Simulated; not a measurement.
# Cu2P4Ho2, PBE: a self-consistent calculation at fixed positions

Program: an electronic-structure code (development build), plane waves with its own PAW datasets. The cell is strained, with displaced atoms. It was generated, and needn't be a real material.

## Input

Lengths are in Å, energies in eV and positions fractional. Keys for the starting density, mixing and convergence are left out.

```yaml
crystal:
  lattice:
    - [2.636851, 2.735652, -0.000194]
    - [2.569299, -2.668507, -0.038706]
    - [0.071153, -0.070019, -9.92092]
  atoms:
    - { symbol: Cu, position: [0.370502, 0.314003, 0.495203] }
    - { symbol: Cu, position: [0.78006, 0.715162, 0.514008] }
    - { symbol: P, position: [0.272906, 0.269865, 0.981828] }
    - { symbol: P, position: [0.797756, 0.74147, 0.024945] }
    - { symbol: Ho, position: [0.244468, 0.712902, 0.739825] }
    - { symbol: Ho, position: [0.777578, 0.188284, 0.247793] }
    - { symbol: P, position: [0.262237, 0.780216, 0.34151] }
    - { symbol: P, position: [0.72804, 0.256621, 0.666193] }
kpoints:
  mp_grid: { grid: [5, 5, 2], shift: [0.0, 0.0, 0.5] }
magnetization:
  spin_polarized: false
scf:
  occupations: { method: fermi_dirac }
  lower_state_search: "off"
hamiltonian:
  pseudopotentials: { kind: paw }
  xc: pbe
basis:
  ecutwfc: 420
```

## Result

- Free energy: -38911.3904 eV per cell, -4863.9238 eV per atom (its zero depends on the PAW datasets)
- Energy extrapolated to zero smearing: -38910.7440 eV per cell
- Valence electrons: 100
- k-points at the start of the run: 25
- Spin: not polarised

Electrons near each atom are the smooth valence density's integral over a sphere (radii in Å: Cu 1.40, P 1.39, Ho 1.40). The spheres may overlap, only waves up to 11 Å⁻¹ are summed, and the values aren't ionic charges.

| Atom | Electrons |
|---|---|
| Cu 1 | 19.11 |
| Cu 2 | 19.03 |
| P 3 | 4.26 |
| P 4 | 4.30 |
| Ho 5 | 19.09 |
| Ho 6 | 19.09 |
| P 7 | 4.79 |
| P 8 | 4.94 |

Long-wave Fourier components of the smooth valence density, as its integral over the cell times exp(-iG·r), in electrons:

| h k l | d, Å | Re | Im |
|---|---|---|---|
| 0 0 1 | 9.919 | -33.6 | 0.95 |
| 0 0 2 | 4.960 | 2.49 | -4.82 |
| 1 0 0 | 3.797 | -4.91 | 3.77 |
| 0 1 0 | 3.701 | -7.43 | 1.58 |
| 1 0 1 | 3.547 | 33.0 | -4.53 |
| 1 0 -1 | 3.545 | -16.2 | -0.96 |
| 0 1 1 | 3.491 | -16.2 | -11.8 |
| 0 1 -1 | 3.445 | 34.2 | 7.68 |
| 0 0 3 | 3.306 | -19.4 | 2.29 |
| 1 0 2 | 3.016 | -3.80 | 2.06 |
| 1 0 -2 | 3.014 | -15.6 | 4.73 |
| 0 1 2 | 2.996 | -8.81 | 1.10 |
| 0 1 -2 | 2.938 | -13.6 | -0.63 |
| 1 -1 0 | 2.701 | 2.61 | -2.07 |

This state isn't known to be the ground state.
